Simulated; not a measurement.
# Cu2Al2O4, r2SCAN +U: a self-consistent calculation at fixed positions

Program: an electronic-structure code (development build), plane waves with its own PAW datasets. The cell is strained, with displaced atoms. It was generated, and needn't be a real material.

## Input

Lengths are in Å, energies in eV and positions fractional. Keys for the starting density, mixing and convergence are left out.

```yaml
crystal:
  lattice:
    - [2.877613, -0.006978, 0.020657]
    - [-1.44485, 2.507078, 0.024789]
    - [0.082603, 0.162153, 11.441828]
  atoms:
    - { symbol: Cu, position: [0.324673, 0.667925, 0.255236] }
    - { symbol: Cu, position: [0.672015, 0.340027, 0.755228] }
    - { symbol: Al, position: [0.002248, 0.987334, 0.996914] }
    - { symbol: Al, position: [0.010379, 0.012946, 0.487304] }
    - { symbol: O, position: [0.334636, 0.707342, 0.075204] }
    - { symbol: O, position: [0.696867, 0.369469, 0.586217] }
    - { symbol: O, position: [0.312001, 0.669622, 0.402882] }
    - { symbol: O, position: [0.689664, 0.29976, 0.918964] }
kpoints:
  mp_grid: { grid: [7, 7, 2], shift: [0.0, 0.5, 0.5] }
magnetization:
  spin_polarized: true
scf:
  occupations: { method: gaussian, width: 0.1667 }
hamiltonian:
  pseudopotentials: { kind: paw }
  xc: r2scan
  hubbard:
    projectors: all-electron-ortho-atomic
    sites: [{ species: Cu, l: d, u: 2.24, j: 0.55 }]
basis:
  ecutwfc: 500
```

## Result

- Free energy: -16623.7849 eV per cell, -2077.9731 eV per atom (its zero depends on the PAW datasets)
- Energy extrapolated to zero smearing: -16623.7849 eV per cell
- Valence electrons: 68
- k-points at the start of the run: 49
- Spin: collinear, with every site's spin moment under 0.01 μB

Electrons near each atom are the smooth valence density's integral over a sphere (radii in Å: Cu 1.40, Al 1.40, O 0.95). The spheres may overlap, only waves up to 11 Å⁻¹ are summed, and the values aren't ionic charges.

| Atom | Electrons |
|---|---|
| Cu 1 | 19.15 |
| Cu 2 | 18.75 |
| Al 3 | 4.20 |
| Al 4 | 3.37 |
| O 5 | 5.89 |
| O 6 | 5.79 |
| O 7 | 5.99 |
| O 8 | 5.93 |

Long-wave Fourier components of the smooth valence density, as the integral over the cell of the density times exp(-iG·r), in electrons:

| h k l | d, Å | Re | Im |
|---|---|---|---|
| 0 0 1 | 11.438 | 0.55 | -0.28 |
| 0 0 2 | 5.719 | -20.5 | 3.10 |
| 0 0 3 | 3.812 | 2.63 | 0.10 |
| 0 0 4 | 2.859 | 19.9 | -4.75 |
| 0 1 0 | 2.503 | -20.3 | 0.98 |
| 1 -1 0 | 2.500 | -23.8 | -0.59 |
| 1 0 0 | 2.489 | -18.2 | 0.19 |
| 0 1 1 | 2.459 | 31.3 | -1.96 |
| 1 0 1 | 2.446 | -31.1 | 0.91 |
| 1 -1 -1 | 2.443 | -29.7 | -1.01 |
| 1 -1 1 | 2.442 | 26.7 | 1.03 |
| 0 1 -1 | 2.431 | -27.3 | -0.03 |
| 1 0 -1 | 2.419 | 29.5 | 0.63 |
| 0 1 2 | 2.317 | 10.6 | -0.73 |

This state isn't known to be the ground state.
